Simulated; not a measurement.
# Cu3SbS4, PBE0: a self-consistent calculation at fixed positions

Program: an electronic-structure code (development build), plane waves with its own PAW datasets. The cell is a known structure type with other elements put in, at an estimated volume. It was generated, and needn't be a real material.

## Input

Lengths are in Å, energies in eV and positions fractional. Keys for the starting density, mixing and convergence are left out.

```yaml
crystal:
  lattice:
    - [0.0, 5.402373, 0.0]
    - [5.402373, 0.0, 0.0]
    - [2.701187, 2.701187, -5.382428]
  atoms:
    - { symbol: Cu, position: [0.5, 0.5, 0.0] }
    - { symbol: Sb, position: [0.0, 0.0, 0.0] }
    - { symbol: S, position: [0.61081, 0.61081, 0.26258] }
    - { symbol: S, position: [0.38919, 0.87339, 0.73742] }
    - { symbol: S, position: [0.12661, 0.12661, 0.26258] }
    - { symbol: S, position: [0.87339, 0.38919, 0.73742] }
    - { symbol: Cu, position: [0.75, 0.25, 0.5] }
    - { symbol: Cu, position: [0.25, 0.75, 0.5] }
kpoints:
  mp_grid: { grid: [2, 2, 2], shift: [0, 0, 0] }
magnetization:
  spin_polarized: false
scf:
  occupations: { method: fermi_dirac, width: 0.0166 }
hamiltonian:
  pseudopotentials: { kind: paw }
  xc: pbe0
basis:
  ecutwfc: 420
```

## Result

The hybrid ran on the mesh above. Its free energy and density were then corrected to a 4×4×4 mesh, by adding the change that a PBE run showed between the two meshes.

- Free energy: -29974.1101 eV per cell, -3746.7638 eV per atom (its zero depends on the PAW datasets)
- Valence electrons: 96
- k-points at the start of the run: 4
- Spin: not polarised

Electrons near each atom are the smooth valence density's integral over a sphere (radii in Å: Cu 1.40, Sb 1.40, S 1.32). The spheres may overlap, only waves up to 11 Å⁻¹ are summed, and the values aren't ionic charges.

| Atom | Electrons |
|---|---|
| Cu 1 | 18.74 |
| Sb 2 | 13.12 |
| S 3 | 5.45 |
| S 4 | 5.45 |
| S 5 | 5.45 |
| S 6 | 5.45 |
| Cu 7 | 18.85 |
| Cu 8 | 18.85 |

Long-wave Fourier components of the smooth valence density, as its integral over the cell times exp(-iG·r), in electrons:

| h k l | d, Å | Re | Im |
|---|---|---|---|
| 0 0 1 | 5.382 | -6.60 | 0.00 |
| 0 1 0 | 4.828 | -5.94 | 0.00 |
| 0 1 1 | 4.828 | -5.94 | 0.00 |
| 1 0 0 | 4.828 | -5.94 | 0.00 |
| 1 0 1 | 4.828 | -5.94 | 0.00 |
| 1 1 1 | 3.820 | -5.83 | 0.00 |
| 1 -1 0 | 3.820 | -5.83 | 0.00 |
| 1 1 0 | 3.115 | 53.7 | -11.1 |
| 1 1 2 | 3.115 | 53.7 | 11.1 |
| 1 -1 1 | 3.115 | 53.7 | -11.1 |
| 1 -1 -1 | 3.115 | 53.7 | 11.1 |
| 0 1 2 | 2.989 | -5.66 | 0.00 |
| 0 1 -1 | 2.989 | -5.66 | 0.00 |
| 1 0 2 | 2.989 | -5.66 | 0.00 |

This state isn't known to be the ground state.
